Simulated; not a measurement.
# N8, PBEsol: a self-consistent calculation at fixed positions

Program: an electronic-structure code (development build), plane waves with its own PAW datasets. The cell is strained, with displaced atoms. It was generated, and needn't be a real material.

## Input

Lengths are in Å, energies in eV and positions fractional. Keys for the starting density, mixing and convergence are left out.

```yaml
crystal:
  lattice:
    - [5.71576197, -0.14596754, -0.01863478]
    - [-0.14596754, 5.48517352, 0.0743596]
    - [-0.01863478, 0.0743596, 5.99651394]
  atoms:
    - { symbol: "N", position: [0.05093107, 0.05848545, 0.05044059] }
    - { symbol: "N", position: [0.45030222, 0.94851837, 0.56413987] }
    - { symbol: "N", position: [0.56758106, 0.4405467, 0.95194535] }
    - { symbol: "N", position: [0.93430116, 0.57375817, 0.44945402] }
    - { symbol: "N", position: [0.9565992, 0.94321602, 0.94897687] }
    - { symbol: "N", position: [0.54663446, 0.05827949, 0.43131579] }
    - { symbol: "N", position: [0.45205094, 0.54720225, 0.05258695] }
    - { symbol: "N", position: [0.04303037, 0.44118567, 0.57482556] }
kpoints:
  mp_grid: { grid: [3, 4, 3], shift: [0.5, 0.5, 0.5] }
magnetization:
  spin_polarized: false
scf:
  occupations: { method: methfessel_paxton, width: 0.1719 }
  lower_state_search: "off"
hamiltonian:
  pseudopotentials: { kind: paw }
  xc: pbesol
total_charge: -2
basis:
  ecutwfc: 420
```

## Result

- Free energy: -3022.9740 eV per cell, -377.8718 eV per atom (its zero depends on the PAW datasets)
- Energy extrapolated to zero smearing: -3022.9737 eV per cell
- Valence electrons: 42
- k-points at the start of the run: 18
- Spin: not polarised

Electrons near each atom are the smooth valence density's integral over a sphere (radii in Å: N 1.02). The spheres may overlap, only waves up to 11 Å⁻¹ are summed, and the values aren't ionic charges.

| Atom | Electrons |
|---|---|
| N 1 | 5.91 |
| N 2 | 5.56 |
| N 3 | 5.62 |
| N 4 | 5.22 |
| N 5 | 5.91 |
| N 6 | 5.56 |
| N 7 | 5.62 |
| N 8 | 5.22 |

Long-wave Fourier components of the smooth valence density, as its integral over the cell times exp(-iG·r), in electrons:

| h k l | d, Å | Re | Im |
|---|---|---|---|
| 0 0 1 | 5.995 | 0.40 | 0.42 |
| 1 0 0 | 5.710 | 0.12 | 0.84 |
| 0 1 0 | 5.478 | -0.04 | -0.16 |
| 1 0 -1 | 4.146 | -0.24 | -1.14 |
| 1 0 1 | 4.124 | 0.49 | 0.69 |
| 0 1 1 | 4.097 | -0.19 | -1.11 |
| 1 -1 0 | 4.060 | 0.21 | -1.66 |
| 0 1 -1 | 3.993 | -0.26 | -0.12 |
| 1 1 0 | 3.854 | -0.16 | -0.47 |
| 1 -1 -1 | 3.398 | 23.5 | 0.98 |
| 1 -1 1 | 3.326 | 22.3 | -0.47 |
| 1 1 1 | 3.264 | 23.9 | -0.68 |
| 1 1 -1 | 3.221 | 22.3 | 0.28 |
| 0 0 2 | 2.997 | 19.2 | -0.69 |

This state isn't known to be the ground state.
